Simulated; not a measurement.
# O, r2SCAN: a self-consistent calculation at fixed positions

Program: an electronic-structure code (development build), plane waves with its own PAW datasets. The system is an isolated atom, molecule or cluster in a periodic box.

## Input

Lengths are in Å, energies in eV and positions fractional. Keys for the starting density, mixing and convergence are left out.

```yaml
crystal:
  lattice:
    - [9.251594, 0.0, 0.0]
    - [0.0, 9.754115, 0.0]
    - [0.0, 0.0, 10.085422]
  atoms:
    - { symbol: O, position: [0.427067, 0.356467, 0.560368] }
kpoints:
  mp_grid: { grid: [1, 1, 1], shift: [0.0, 0.0, 0.0] }
magnetization:
  spin_polarized: false
scf:
  occupations: { method: fermi_dirac }
  lower_state_search: "off"
hamiltonian:
  pseudopotentials: { kind: paw }
  xc: r2scan
basis:
  ecutwfc: 500
```

## Result

- Free energy: -560.6442 eV per cell, -560.6442 eV per atom (its zero depends on the PAW datasets)
- Energy extrapolated to zero smearing: -560.4532 eV per cell
- Valence electrons: 6
- k-points at the start of the run: 1
- Spin: not polarised

Electrons near each atom are the smooth valence density's integral over a sphere (radii in Å: O 0.95). The spheres may overlap, only waves up to 11 Å⁻¹ are summed, and the values aren't ionic charges.

| Atom | Electrons |
|---|---|
| O 1 | 5.02 |

Long-wave Fourier components of the smooth valence density, as its integral over the cell times exp(-iG·r), in electrons:

| h k l | d, Å | Re | Im |
|---|---|---|---|
| 0 0 1 | 10.085 | -5.39 | 2.15 |
| 0 1 0 | 9.754 | -3.59 | -4.54 |
| 1 0 0 | 9.252 | -5.16 | -2.55 |
| 0 1 1 | 7.011 | 4.84 | 2.79 |
| 0 1 -1 | 7.011 | 1.60 | 5.35 |
| 1 0 1 | 6.818 | 5.55 | 0.44 |
| 1 0 -1 | 6.818 | 3.73 | 4.14 |
| 1 1 0 | 6.713 | 1.16 | 5.43 |
| 1 -1 0 | 6.713 | 5.02 | -2.38 |
| 1 1 1 | 5.588 | -2.99 | -4.46 |
| 1 1 -1 | 5.588 | 0.90 | -5.30 |
| 1 -1 1 | 5.588 | -3.65 | 3.94 |
| 1 -1 -1 | 5.588 | -5.36 | 0.34 |
| 0 0 2 | 5.043 | 3.81 | -3.61 |

This state isn't known to be the ground state.
